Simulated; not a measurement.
# ReRu2F6, a composed functional: a self-consistent calculation at fixed positions

Program: an electronic-structure code (development build), plane waves with its own PAW datasets. The cell is a known structure type with other elements put in, at an estimated volume. It was generated, and needn't be a real material.

## Input

Lengths are in Å, energies in eV and positions fractional. Keys for the starting density, mixing and convergence are left out.

```yaml
crystal:
  lattice:
    - [3.12543095, 5.41340178, 0.0]
    - [-3.12543095, 5.41340178, 0.0]
    - [0.0, 0.0, 4.86351284]
  atoms:
    - { symbol: Re, position: [0.0, 0.0, 0.0] }
    - { symbol: Ru, position: [0.6667, 0.6666, 0.703] }
    - { symbol: Ru, position: [0.3333, 0.3334, 0.297] }
    - { symbol: F, position: [0.3126, 0.8437, 0.2324] }
    - { symbol: F, position: [0.8437, 0.3126, 0.2324] }
    - { symbol: F, position: [0.8437, 0.8437, 0.2324] }
    - { symbol: F, position: [0.1563, 0.1563, 0.7676] }
    - { symbol: F, position: [0.1563, 0.6874, 0.7676] }
    - { symbol: F, position: [0.6874, 0.1563, 0.7676] }
kpoints:
  mp_grid: { grid: [4, 4, 4], shift: [0.0, 0.0, 0.5] }
magnetization:
  spin_polarized: false
scf:
  occupations: { method: fermi_dirac }
  lower_state_search: "off"
hamiltonian:
  pseudopotentials: { kind: paw }
  xc: { exchange: slater, correlation: lyp }
basis:
  ecutwfc: 420
```

## Result

- Free energy: -26614.3977 eV per cell, -2957.1553 eV per atom (its zero depends on the PAW datasets)
- Energy extrapolated to zero smearing: -26613.8218 eV per cell
- Valence electrons: 89
- k-points at the start of the run: 20
- Spin: not polarised

Electrons near each atom are the smooth valence density's integral over a sphere (radii in Å: Re 1.40, Ru 1.40, F 0.96). The spheres may overlap, only waves up to 11 Å⁻¹ are summed, and the values aren't ionic charges.

| Atom | Electrons |
|---|---|
| Re 1 | 13.58 |
| Ru 2 | 14.29 |
| Ru 3 | 14.29 |
| F 4 | 6.58 |
| F 5 | 6.58 |
| F 6 | 6.58 |
| F 7 | 6.58 |
| F 8 | 6.58 |
| F 9 | 6.58 |

Long-wave Fourier components of the smooth valence density, as its integral over the cell times exp(-iG·r), in electrons:

| h k l | d, Å | Re | Im |
|---|---|---|---|
| 0 1 0 | 5.413 | 8.00 | 0.00 |
| 1 0 0 | 5.413 | 8.02 | 0.00 |
| 1 1 0 | 5.413 | 8.02 | 0.00 |
| 0 0 1 | 4.864 | 8.03 | 0.00 |
| 0 1 1 | 3.618 | 3.91 | 0.00 |
| 0 1 -1 | 3.618 | 23.1 | 0.00 |
| 1 0 1 | 3.618 | 3.90 | 0.00 |
| 1 0 -1 | 3.618 | 23.1 | 0.00 |
| 1 1 1 | 3.618 | 23.1 | 0.00 |
| 1 1 -1 | 3.618 | 3.90 | 0.00 |
| 1 -1 0 | 3.125 | 17.5 | 0.00 |
| 1 2 0 | 3.125 | 17.5 | 0.00 |
| 2 1 0 | 3.125 | 17.5 | 0.00 |
| 0 2 0 | 2.707 | -16.5 | 0.00 |

This state isn't known to be the ground state.
